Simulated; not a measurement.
# Cl7Ca4N2, r2SCAN: a self-consistent calculation at fixed positions

Program: an electronic-structure code (development build), plane waves with its own PAW datasets. The cell is a crystal's, with a point defect. It was generated, and needn't be a real material.

## Input

Lengths are in Å, energies in eV and positions fractional. Keys for the starting density, mixing and convergence are left out.

```yaml
crystal:
  lattice:
    - [-0.130888, 5.63534, 5.450495]
    - [5.375501, -0.110115, 5.429722]
    - [5.30463, 5.543696, -0.039244]
  atoms:
    - { symbol: Cl, position: [0.249878, 0.276237, 0.234188] }
    - { symbol: Cl, position: [0.277769, 0.744799, 0.759584] }
    - { symbol: Cl, position: [0.250635, 0.273823, 0.714142] }
    - { symbol: Cl, position: [0.717214, 0.265356, 0.776385] }
    - { symbol: Cl, position: [0.749646, 0.723289, 0.744563] }
    - { symbol: Cl, position: [0.252839, 0.747842, 0.26948] }
    - { symbol: Cl, position: [0.755426, 0.72158, 0.257267] }
    - { symbol: Ca, position: [0.46795, 0.465023, 0.535295] }
    - { symbol: Ca, position: [0.025041, 0.477055, 0.524781] }
    - { symbol: Ca, position: [0.478361, 0.529939, 0.993368] }
    - { symbol: Ca, position: [0.506755, 0.014833, 0.505284] }
    - { symbol: "N", position: [0.102651, 0.145959, 0.15499] }
    - { symbol: "N", position: [0.849874, 0.917095, 0.878727] }
kpoints:
  mp_grid: { grid: [3, 3, 3], shift: [0.5, 0.0, 0.5] }
magnetization:
  spin_polarized: false
scf:
  occupations: { method: fermi_dirac }
  lower_state_search: "off"
hamiltonian:
  pseudopotentials: { kind: paw }
  xc: r2scan
basis:
  ecutwfc: 500
```

## Result

- Free energy: -15650.9806 eV per cell, -1203.9216 eV per atom (its zero depends on the PAW datasets)
- Energy extrapolated to zero smearing: -15650.8260 eV per cell
- Valence electrons: 99
- k-points at the start of the run: 14
- Spin: not polarised

Electrons near each atom are the smooth valence density's integral over a sphere (radii in Å: Cl 1.28, Ca 1.40, N 1.02). The spheres may overlap, only waves up to 11 Å⁻¹ are summed, and the values aren't ionic charges.

| Atom | Electrons |
|---|---|
| Cl 1 | 6.23 |
| Cl 2 | 6.30 |
| Cl 3 | 6.46 |
| Cl 4 | 6.24 |
| Cl 5 | 6.31 |
| Cl 6 | 6.24 |
| Cl 7 | 6.18 |
| Ca 8 | 8.64 |
| Ca 9 | 8.61 |
| Ca 10 | 8.62 |
| Ca 11 | 8.39 |
| N 12 | 4.22 |
| N 13 | 4.22 |

Long-wave Fourier components of the smooth valence density, as its integral over the cell times exp(-iG·r), in electrons:

| h k l | d, Å | Re | Im |
|---|---|---|---|
| 1 0 0 | 6.444 | -12.2 | -8.91 |
| 0 1 0 | 6.410 | -14.3 | 2.68 |
| 0 0 1 | 6.304 | -10.9 | 8.85 |
| 1 1 1 | 6.243 | 12.0 | 2.60 |
| 1 0 1 | 5.642 | -6.49 | -0.58 |
| 1 1 0 | 5.460 | -5.57 | 3.63 |
| 0 1 1 | 5.403 | 5.62 | 0.48 |
| 1 -1 0 | 3.975 | 12.5 | 6.04 |
| 0 1 -1 | 3.930 | 2.92 | 5.60 |
| 2 1 1 | 3.916 | -13.8 | -0.88 |
| 1 0 -1 | 3.862 | 11.3 | 7.37 |
| 1 1 2 | 3.833 | -2.42 | 11.9 |
| 1 2 1 | 3.819 | -4.11 | 4.59 |
| 2 0 1 | 3.413 | -15.8 | -0.54 |

This state isn't known to be the ground state.
